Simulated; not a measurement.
# Ti3O12Ca4, PBE +U: a self-consistent calculation at fixed positions

Program: an electronic-structure code (development build), plane waves with its own PAW datasets. The cell is a crystal's, with a point defect. It was generated, and needn't be a real material.

## Input

Lengths are in Å, energies in eV and positions fractional. Keys for the starting density, mixing and convergence are left out.

```yaml
crystal:
  lattice:
    - [3.81888041, 3.81888041, 0.0]
    - [-3.81888041, 3.81888041, 0.0]
    - [0.0, 0.0, 7.63776082]
  atoms:
    - { symbol: Ti, position: [0.0, 0.0, 0.5] }
    - { symbol: Ti, position: [0.5, 0.5, 0.0] }
    - { symbol: Ti, position: [0.5, 0.5, 0.5] }
    - { symbol: O, position: [0.25, 0.75, 0.0] }
    - { symbol: O, position: [0.25, 0.75, 0.5] }
    - { symbol: O, position: [0.75, 0.25, 0.0] }
    - { symbol: O, position: [0.75, 0.25, 0.5] }
    - { symbol: O, position: [0.25, 0.25, 0.0], spin: 1.0 }
    - { symbol: O, position: [0.25, 0.25, 0.5] }
    - { symbol: O, position: [0.75, 0.75, 0.0], spin: 1.0 }
    - { symbol: O, position: [0.75, 0.75, 0.5] }
    - { symbol: O, position: [0.0, 0.0, 0.25] }
    - { symbol: O, position: [0.0, 0.0, 0.75] }
    - { symbol: O, position: [0.5, 0.5, 0.25] }
    - { symbol: O, position: [0.5, 0.5, 0.75] }
    - { symbol: Ca, position: [0.5, 0.0, 0.25] }
    - { symbol: Ca, position: [0.5, 0.0, 0.75] }
    - { symbol: Ca, position: [0.0, 0.5, 0.25] }
    - { symbol: Ca, position: [0.0, 0.5, 0.75] }
kpoints:
  mp_grid: { grid: [4, 4, 3], shift: [0.5, 0.5, 0.5] }
magnetization:
  spin_polarized: true
scf:
  occupations: { method: fermi_dirac }
hamiltonian:
  pseudopotentials: { kind: paw }
  xc: pbe
  hubbard:
    projectors: all-electron-ortho-atomic
    sites: [{ species: O, l: p, u_eff: 5.5 }]
basis:
  ecutwfc: 420
total_charge: -2
```

## Result

- Free energy: -21551.7961 eV per cell, -1134.3051 eV per atom (its zero depends on the PAW datasets)
- Energy extrapolated to zero smearing: -21551.7947 eV per cell
- Valence electrons: 150
- k-points at the start of the run: 12
- Spin: collinear
- Total spin moment of the cell: about 2.0 μB

Electrons near each atom are the smooth valence density's integral over a sphere (radii in Å: Ti 1.40, O 0.95, Ca 1.40). The spheres may overlap, only waves up to 11 Å⁻¹ are summed, and the values aren't ionic charges. The spin moments are the program's own, from other spheres that don't overlap.

| Atom | Electrons | Spin moment, μB |
|---|---|---|
| Ti 1 | 12.52 | -0.01 |
| Ti 2 | 12.48 | -0.21 |
| Ti 3 | 12.48 | -0.01 |
| O 4 | 5.61 | 0.47 |
| O 5 | 5.88 | 0.00 |
| O 6 | 5.61 | 0.47 |
| O 7 | 5.88 | 0.00 |
| O 8 | 5.61 | 0.47 |
| O 9 | 5.88 | 0.00 |
| O 10 | 5.61 | 0.47 |
| O 11 | 5.88 | 0.00 |
| O 12 | 5.71 | 0.08 |
| O 13 | 5.71 | 0.08 |
| O 14 | 5.88 | 0.01 |
| O 15 | 5.88 | 0.01 |
| Ca 16 | 8.36 | -0.01 |
| Ca 17 | 8.36 | -0.01 |
| Ca 18 | 8.36 | -0.01 |
| Ca 19 | 8.36 | -0.01 |

Long-wave Fourier components of the smooth valence density, as its integral over the cell times exp(-iG·r), in electrons:

| h k l | d, Å | Re | Im |
|---|---|---|---|
| 0 0 1 | 7.638 | -10.7 | 0.00 |
| 0 1 0 | 5.401 | -9.56 | 0.00 |
| 1 0 0 | 5.401 | -9.56 | 0.00 |
| 0 1 1 | 4.410 | -9.00 | 0.00 |
| 0 1 -1 | 4.410 | -9.00 | 0.00 |
| 1 0 1 | 4.410 | -9.00 | 0.00 |
| 1 0 -1 | 4.410 | -9.00 | 0.00 |
| 0 0 2 | 3.819 | 18.9 | 0.00 |
| 1 1 0 | 3.819 | 19.4 | 0.00 |
| 1 -1 0 | 3.819 | 19.4 | 0.00 |
| 1 1 1 | 3.416 | -7.83 | 0.00 |
| 1 1 -1 | 3.416 | -7.83 | 0.00 |
| 1 -1 1 | 3.416 | -7.83 | 0.00 |
| 1 -1 -1 | 3.416 | -7.83 | 0.00 |

This state isn't known to be the ground state.
